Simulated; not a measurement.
# P2Cr4O8, a composed functional: a self-consistent calculation at fixed positions

Program: an electronic-structure code (development build), plane waves with its own PAW datasets. The cell is a known structure type with other elements put in, at an estimated volume. It was generated, and needn't be a real material.

## Input

Lengths are in Å, energies in eV and positions fractional. Keys for the starting density, mixing and convergence are left out.

```yaml
crystal:
  lattice:
    - [0.0, 4.18449502, 4.18449502]
    - [4.18449502, 0.0, 4.18449502]
    - [4.18449502, 4.18449502, 0.0]
  atoms:
    - { symbol: P, position: [0.375, 0.375, 0.375] }
    - { symbol: P, position: [0.625, 0.625, 0.625] }
    - { symbol: Cr, position: [0.0, 0.0, 0.0] }
    - { symbol: Cr, position: [0.5, 0.0, 0.0] }
    - { symbol: Cr, position: [0.0, 0.0, 0.5] }
    - { symbol: Cr, position: [0.0, 0.5, 0.0] }
    - { symbol: O, position: [0.22968, 0.22968, 0.22968] }
    - { symbol: O, position: [0.18904, 0.77032, 0.77032] }
    - { symbol: O, position: [0.22968, 0.22968, 0.81096] }
    - { symbol: O, position: [0.77032, 0.18904, 0.77032] }
    - { symbol: O, position: [0.81096, 0.22968, 0.22968] }
    - { symbol: O, position: [0.77032, 0.77032, 0.77032] }
    - { symbol: O, position: [0.22968, 0.81096, 0.22968] }
    - { symbol: O, position: [0.77032, 0.77032, 0.18904] }
kpoints:
  mp_grid: { grid: [4, 4, 4], shift: [0.0, 0.0, 0.0] }
magnetization:
  spin_polarized: false
scf:
  occupations: { method: fermi_dirac }
  lower_state_search: "off"
hamiltonian:
  pseudopotentials: { kind: paw }
  xc: { exchange: rpbe, correlation: pbe }
basis:
  ecutwfc: 420
```

## Result

- Free energy: -19592.8368 eV per cell, -1399.4883 eV per atom (its zero depends on the PAW datasets)
- Energy extrapolated to zero smearing: -19592.5008 eV per cell
- Valence electrons: 114
- k-points at the start of the run: 8
- Spin: not polarised

Electrons near each atom are the smooth valence density's integral over a sphere (radii in Å: P 1.39, Cr 1.40, O 0.95). The spheres may overlap, only waves up to 11 Å⁻¹ are summed, and the values aren't ionic charges.

| Atom | Electrons |
|---|---|
| P 1 | 4.23 |
| P 2 | 4.23 |
| Cr 3 | 14.61 |
| Cr 4 | 14.61 |
| Cr 5 | 14.61 |
| Cr 6 | 14.61 |
| O 7 | 5.75 |
| O 8 | 5.75 |
| O 9 | 5.75 |
| O 10 | 5.75 |
| O 11 | 5.75 |
| O 12 | 5.75 |
| O 13 | 5.75 |
| O 14 | 5.75 |

Long-wave Fourier components of the smooth valence density, as its integral over the cell times exp(-iG·r), in electrons:

| h k l | d, Å | Re | Im |
|---|---|---|---|
| 0 0 1 | 4.832 | 26.9 | 0.00 |
| 0 1 0 | 4.832 | 26.9 | 0.00 |
| 1 0 0 | 4.832 | 26.9 | 0.00 |
| 1 1 1 | 4.832 | -26.9 | 0.00 |
| 1 2 1 | 2.959 | -5.40 | 0.00 |
| 2 1 1 | 2.959 | -5.40 | 0.00 |
| 0 1 -1 | 2.959 | 5.40 | 0.00 |
| 1 0 -1 | 2.959 | 5.40 | 0.00 |
| 1 1 2 | 2.959 | -5.40 | 0.00 |
| 1 -1 0 | 2.959 | 5.40 | 0.00 |
| 0 1 2 | 2.523 | 15.8 | 0.00 |
| 0 2 1 | 2.523 | 15.8 | 0.00 |
| 1 0 2 | 2.523 | 15.8 | 0.00 |
| 1 1 -1 | 2.523 | -15.8 | 0.00 |

This state isn't known to be the ground state.
